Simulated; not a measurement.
# Si4Er2Au4, r2SCAN +U: a self-consistent calculation at fixed positions

Program: an electronic-structure code (development build), plane waves with its own PAW datasets. The cell is a known structure type with other elements put in, at an estimated volume. It was generated, and needn't be a real material.

## Input

Lengths are in Å, energies in eV and positions fractional. Keys for the starting density, mixing and convergence are left out.

```yaml
crystal:
  lattice:
    - [0.0, 4.28804105, 0.0]
    - [4.28804105, 0.0, 0.0]
    - [4.28804206, 4.28804206, -9.9503796]
  atoms:
    - { symbol: Si, position: [0.38, 0.38, 0.12] }
    - { symbol: Si, position: [0.38, 0.38, 0.62] }
    - { symbol: Si, position: [0.62, 0.62, 0.38] }
    - { symbol: Si, position: [0.62, 0.62, 0.88] }
    - { symbol: Er, position: [0.0, 0.0, 0.0], spin: 3.0 }
    - { symbol: Er, position: [0.0, 0.0, 0.5], spin: -3.0 }
    - { symbol: Au, position: [0.75, 0.25, 0.25] }
    - { symbol: Au, position: [0.75, 0.25, 0.75] }
    - { symbol: Au, position: [0.25, 0.75, 0.25] }
    - { symbol: Au, position: [0.25, 0.75, 0.75] }
kpoints:
  mp_grid: { grid: [5, 5, 2], shift: [0.0, 0.0, 0.5] }
magnetization:
  spin_polarized: true
scf:
  occupations: { method: fermi_dirac }
hamiltonian:
  pseudopotentials: { kind: paw }
  xc: r2scan
  hubbard:
    projectors: all-electron-ortho-atomic
    sites: [{ species: Er, l: f, u_eff: 3.72 }]
basis:
  ecutwfc: 500
```

## Result

- Free energy: -79414.6874 eV per cell, -7941.4687 eV per atom (its zero depends on the PAW datasets)
- Energy extrapolated to zero smearing: -79414.6651 eV per cell
- Valence electrons: 136
- k-points at the start of the run: 25 (the crystal's symmetry wasn't imposed)
- Spin: collinear
- Total spin moment of the cell: about 0.0 μB

Electrons near each atom are the smooth valence density's integral over a sphere (radii in Å: Si 1.40, Er 1.40, Au 1.40). The spheres may overlap, only waves up to 11 Å⁻¹ are summed, and the values aren't ionic charges. The spin moments are the program's own, from other spheres that don't overlap.

| Atom | Electrons | Spin moment, μB |
|---|---|---|
| Si 1 | 3.65 | 0.00 |
| Si 2 | 3.65 | 0.00 |
| Si 3 | 3.65 | 0.00 |
| Si 4 | 3.65 | 0.00 |
| Er 5 | 19.68 | 3.04 |
| Er 6 | 19.68 | -3.04 |
| Au 7 | 18.15 | 0.00 |
| Au 8 | 18.15 | 0.00 |
| Au 9 | 18.15 | 0.00 |
| Au 10 | 18.15 | 0.00 |

Long-wave Fourier components of the smooth valence density, as the integral over the cell of the density times exp(-iG·r), in electrons:

| h k l | d, Å | Re | Im |
|---|---|---|---|
| 0 0 2 | 4.975 | -25.8 | 0.00 |
| 0 1 2 | 3.938 | 27.6 | 0.00 |
| 1 0 2 | 3.938 | 27.6 | 0.00 |
| 0 1 0 | 3.938 | 27.6 | 0.00 |
| 1 0 0 | 3.938 | 27.6 | 0.00 |
| 1 -1 0 | 3.032 | -14.3 | 0.00 |
| 1 1 2 | 3.032 | -14.3 | 0.00 |
| 0 1 4 | 2.623 | 27.5 | 0.00 |
| 1 0 4 | 2.623 | 27.5 | 0.00 |
| 0 1 -2 | 2.623 | 27.5 | 0.00 |
| 1 0 -2 | 2.623 | 27.5 | 0.00 |
| 1 1 4 | 2.589 | 66.3 | 0.00 |
| 1 -1 -2 | 2.589 | 66.3 | 0.00 |
| 1 -1 2 | 2.589 | 66.3 | 0.00 |

This state isn't known to be the ground state. An open f shell has many self-consistent states, and a run often ends in a higher one.
